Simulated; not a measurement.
# O7SrNb2Li2, a composed functional: a self-consistent calculation at fixed positions

Program: an electronic-structure code (development build), plane waves with its own PAW datasets. The cell is a slab in vacuum. It was generated, and needn't be a real material.

## Input

Lengths are in Å, energies in eV and positions fractional. Keys for the starting density, mixing and convergence are left out.

```yaml
crystal:
  lattice:
    - [9.273751, 0.0, 0.0]
    - [-0.826237, -3.891329, 0.0]
    - [0.0, 0.0, 20.56000808]
  atoms:
    - { symbol: O, position: [0.579716, 0.268695, 0.41342396] }
    - { symbol: O, position: [0.488256, 0.686018, 0.51861727] }
    - { symbol: Sr, position: [0.016959, 0.971525, 0.46747931] }
    - { symbol: O, position: [0.076347, 0.530239, 0.55550499] }
    - { symbol: Nb, position: [0.821625, 0.424942, 0.58259271] }
    - { symbol: Nb, position: [0.293975, 0.636221, 0.53540387] }
    - { symbol: Li, position: [0.535522, 0.206964, 0.51023269] }
    - { symbol: Li, position: [0.511601, 0.709807, 0.42910639] }
    - { symbol: O, position: [0.278151, 0.164088, 0.54337456] }
    - { symbol: O, position: [0.810926, 0.409258, 0.48120362] }
    - { symbol: O, position: [0.853757, 0.96642, 0.58657604] }
    - { symbol: O, position: [0.236573, 0.596587, 0.44337071] }
kpoints:
  mp_grid: { grid: [2, 5, 1], shift: [0.0, 0.5, 0.0] }
magnetization:
  spin_polarized: false
scf:
  occupations: { method: fermi_dirac, width: 0.0622 }
  lower_state_search: "off"
hamiltonian:
  pseudopotentials: { kind: paw }
  xc: { exchange: r2scan, correlation: pbesol }
efield:
  axis: 3
  dipole_correction: true
  amplitude: 0.131
basis:
  ecutwfc: 500
```

## Result

- Free energy: -17106.9889 eV per cell, -1425.5824 eV per atom (its zero depends on the PAW datasets)
- Energy extrapolated to zero smearing: -17106.9787 eV per cell
- Valence electrons: 84
- k-points at the start of the run: 6
- Spin: not polarised

Electrons near each atom are the smooth valence density's integral over a sphere (radii in Å: O 0.95, Sr 1.40, Nb 1.40, Li 1.40). The spheres may overlap, only waves up to 11 Å⁻¹ are summed, and the values aren't ionic charges.

| Atom | Electrons |
|---|---|
| O 1 | 5.42 |
| O 2 | 5.84 |
| Sr 3 | 7.94 |
| O 4 | 5.67 |
| Nb 5 | 11.29 |
| Nb 6 | 12.20 |
| Li 7 | 3.11 |
| Li 8 | 3.22 |
| O 9 | 5.82 |
| O 10 | 5.51 |
| O 11 | 5.74 |
| O 12 | 5.62 |

Long-wave Fourier components of the smooth valence density, as its integral over the cell times exp(-iG·r), in electrons:

| h k l | d, Å | Re | Im |
|---|---|---|---|
| 0 0 1 | 20.560 | -77.8 | 7.48 |
| 0 0 2 | 10.280 | 61.0 | -12.9 |
| 1 0 0 | 9.072 | 4.59 | -2.81 |
| 1 0 1 | 8.300 | -6.52 | 10.4 |
| 1 0 -1 | 8.300 | -1.44 | -1.97 |
| 0 0 3 | 6.853 | -38.6 | 15.1 |
| 1 0 2 | 6.802 | 5.73 | -17.6 |
| 1 0 -2 | 6.802 | -1.14 | 2.18 |
| 1 0 3 | 5.468 | -1.83 | 20.9 |
| 1 0 -3 | 5.468 | 1.83 | 1.77 |
| 0 0 4 | 5.140 | 16.3 | -14.2 |
| 2 0 0 | 4.536 | -7.25 | 10.8 |
| 1 0 4 | 4.472 | -4.35 | -18.2 |
| 1 0 -4 | 4.472 | -0.29 | -7.76 |

This state isn't known to be the ground state.
